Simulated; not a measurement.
# Gd2S2, a composed functional: a self-consistent calculation at fixed positions

Program: an electronic-structure code (development build), plane waves with its own PAW datasets. The cell is a known structure type with other elements put in, then strained and with its atoms displaced. It was generated, and needn't be a real material.

## Input

Lengths are in Å, energies in eV and positions fractional. Keys for the starting density, mixing and convergence are left out.

```yaml
crystal:
  lattice:
    - [4.051972, -0.000822, -0.008179]
    - [-2.026698, 3.565489, 0.032585]
    - [-0.013364, 0.053761, 6.511263]
  atoms:
    - { symbol: Gd, position: [0.014185, 0.010009, 0.988997] }
    - { symbol: Gd, position: [0.052214, 0.106144, 0.507306] }
    - { symbol: S, position: [0.385711, 0.690592, 0.220713] }
    - { symbol: S, position: [0.693054, 0.361199, 0.726715] }
kpoints:
  mp_grid: { grid: [5, 5, 3], shift: [0.5, 0.0, 0.5] }
magnetization:
  spin_polarized: false
scf:
  occupations: { method: fermi_dirac }
  lower_state_search: "off"
hamiltonian:
  pseudopotentials: { kind: paw }
  xc:
    exchange: { pbe: { weight: 1.0, kappa: 0.671, mu: 0.2543 } }
    correlation: pbe
basis:
  ecutwfc: 420
```

## Result

- Free energy: -20542.5544 eV per cell, -5135.6386 eV per atom (its zero depends on the PAW datasets)
- Energy extrapolated to zero smearing: -20541.7620 eV per cell
- Valence electrons: 48
- k-points at the start of the run: 38
- Spin: not polarised

Electrons near each atom are the smooth valence density's integral over a sphere (radii in Å: Gd 1.40, S 1.32). The spheres may overlap, only waves up to 11 Å⁻¹ are summed, and the values aren't ionic charges.

| Atom | Electrons |
|---|---|
| Gd 1 | 15.94 |
| Gd 2 | 15.97 |
| S 3 | 5.43 |
| S 4 | 5.49 |

Long-wave Fourier components of the smooth valence density, as its integral over the cell times exp(-iG·r), in electrons:

| h k l | d, Å | Re | Im |
|---|---|---|---|
| 0 0 1 | 6.511 | 0.18 | 1.83 |
| 0 1 0 | 3.565 | 18.0 | -7.67 |
| 1 -1 0 | 3.523 | 20.4 | 3.92 |
| 1 0 0 | 3.522 | 19.5 | -3.96 |
| 0 0 2 | 3.255 | 16.5 | -1.51 |
| 0 1 1 | 3.148 | 7.65 | 7.34 |
| 1 -1 -1 | 3.114 | -4.32 | -3.84 |
| 0 1 -1 | 3.106 | -2.76 | 6.48 |
| 1 0 1 | 3.104 | -3.96 | 4.17 |
| 1 0 -1 | 3.092 | 4.47 | -0.56 |
| 1 -1 1 | 3.084 | 5.51 | -2.24 |
| 0 1 2 | 2.424 | 16.5 | -4.96 |
| 1 -1 -2 | 2.405 | 17.2 | 1.62 |
| 1 0 2 | 2.396 | 17.9 | -2.87 |

This state isn't known to be the ground state.
